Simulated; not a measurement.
# AgZn, a composed functional: a self-consistent calculation at fixed positions

Program: an electronic-structure code (development build), plane waves with its own PAW datasets. The cell is a known structure type with other elements put in, at an estimated volume. It was generated, and needn't be a real material.

## Input

Lengths are in Å, energies in eV and positions fractional. Keys for the starting density, mixing and convergence are left out.

```yaml
crystal:
  lattice:
    - [3.124408, 0.0, 0.0]
    - [0.0, 3.124408, 0.0]
    - [0.0, 0.0, 3.124408]
  atoms:
    - { symbol: Ag, position: [0.0, 0.0, 0.0] }
    - { symbol: Zn, position: [0.5, 0.5, 0.5] }
kpoints:
  mp_grid: { grid: [4, 4, 4], shift: [0, 0, 0] }
magnetization:
  spin_polarized: false
scf:
  occupations: { method: fermi_dirac }
hamiltonian:
  pseudopotentials: { kind: paw }
  xc: { preset: r2scan0, exx: 0.359 }
basis:
  ecutwfc: 500
```

## Result

The hybrid ran on the mesh above. Its free energy and density were then corrected to a 6×6×6 mesh, by adding the change that an r2SCAN run showed between the two meshes.

- Free energy: -10926.9082 eV per cell, -5463.4541 eV per atom (its zero depends on the PAW datasets)
- Valence electrons: 31
- k-points at the start of the run: 10
- Spin: not polarised

Electrons near each atom are the smooth valence density's integral over a sphere (radii in Å: Ag 1.40, Zn 1.40). The spheres may overlap, only waves up to 11 Å⁻¹ are summed, and the values aren't ionic charges.

| Atom | Electrons |
|---|---|
| Ag 1 | 18.16 |
| Zn 2 | 11.31 |

Long-wave Fourier components of the smooth valence density, as its integral over the cell times exp(-iG·r), in electrons:

| h k l | d, Å | Re | Im |
|---|---|---|---|
| 0 0 1 | 3.124 | 4.38 | 0.00 |
| 0 1 0 | 3.124 | 4.38 | 0.00 |
| 1 0 0 | 3.124 | 4.38 | 0.00 |
| 0 1 1 | 2.209 | 16.4 | 0.00 |
| 0 1 -1 | 2.209 | 16.4 | 0.00 |
| 1 0 1 | 2.209 | 16.4 | 0.00 |
| 1 0 -1 | 2.209 | 16.4 | 0.00 |
| 1 1 0 | 2.209 | 16.4 | 0.00 |
| 1 -1 0 | 2.209 | 16.4 | 0.00 |
| 1 1 1 | 1.804 | 1.27 | 0.00 |
| 1 1 -1 | 1.804 | 1.27 | 0.00 |
| 1 -1 1 | 1.804 | 1.27 | 0.00 |
| 1 -1 -1 | 1.804 | 1.27 | 0.00 |
| 0 0 2 | 1.562 | 10.7 | 0.00 |

This state isn't known to be the ground state.
